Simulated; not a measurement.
# Co2N2, r2SCAN: a self-consistent calculation at fixed positions

Program: an electronic-structure code (development build), plane waves with its own PAW datasets. The cell is a known structure type with other elements put in, at an estimated volume. It was generated, and needn't be a real material.

## Input

Lengths are in Å, energies in eV and positions fractional. Keys for the starting density, mixing and convergence are left out.

```yaml
crystal:
  lattice:
    - [2.19242473, 2.19242473, 0.0]
    - [-2.19242473, 2.19242473, 0.0]
    - [0.0, 0.0, 4.38484947]
  atoms:
    - { symbol: Co, position: [0.0, 0.0, 0.0], spin: 3.0 }
    - { symbol: Co, position: [0.5, 0.5, 0.5], spin: 3.0 }
    - { symbol: "N", position: [0.5, 0.0, 0.25] }
    - { symbol: "N", position: [0.0, 0.5, 0.75] }
kpoints:
  mp_grid: { grid: [6, 6, 4], shift: [0.5, 0.5, 0.0] }
magnetization:
  spin_polarized: true
scf:
  occupations: { method: gaussian, width: 0.0836 }
hamiltonian:
  pseudopotentials: { kind: paw }
  xc: r2scan
basis:
  ecutwfc: 500
```

## Result

- Free energy: -11032.0804 eV per cell, -2758.0201 eV per atom (its zero depends on the PAW datasets)
- Energy extrapolated to zero smearing: -11032.0732 eV per cell
- Valence electrons: 44
- k-points at the start of the run: 72 (the crystal's symmetry wasn't imposed)
- Spin: collinear
- Total spin moment of the cell: about 0.0 μB

Electrons near each atom are the smooth valence density's integral over a sphere (radii in Å: Co 1.39, N 1.02). The spheres may overlap, only waves up to 11 Å⁻¹ are summed, and the values aren't ionic charges. The spin moments are the program's own, from other spheres that don't overlap.

| Atom | Electrons | Spin moment, μB |
|---|---|---|
| Co 1 | 17.35 | 1.59 |
| Co 2 | 17.35 | -1.59 |
| N 3 | 4.94 | 0.00 |
| N 4 | 4.94 | 0.00 |

Long-wave Fourier components of the smooth valence density, as its integral over the cell times exp(-iG·r), in electrons:

| h k l | d, Å | Re | Im |
|---|---|---|---|
| 0 1 1 | 2.532 | 22.7 | -5.82 |
| 0 1 -1 | 2.532 | 22.7 | 5.82 |
| 1 0 1 | 2.532 | 22.7 | 5.82 |
| 1 0 -1 | 2.532 | 22.7 | -5.82 |
| 0 0 2 | 2.192 | 15.9 | 0.00 |
| 1 1 0 | 2.192 | 15.9 | 0.00 |
| 1 -1 0 | 2.192 | 15.9 | 0.00 |
| 1 1 2 | 1.550 | 17.0 | 0.00 |
| 1 1 -2 | 1.550 | 17.0 | 0.00 |
| 1 -1 2 | 1.550 | 17.0 | 0.00 |
| 1 -1 -2 | 1.550 | 17.0 | 0.00 |
| 0 2 0 | 1.550 | 17.0 | 0.00 |
| 2 0 0 | 1.550 | 17.0 | 0.00 |
| 0 1 3 | 1.322 | 11.9 | 1.23 |

This state isn't known to be the ground state.
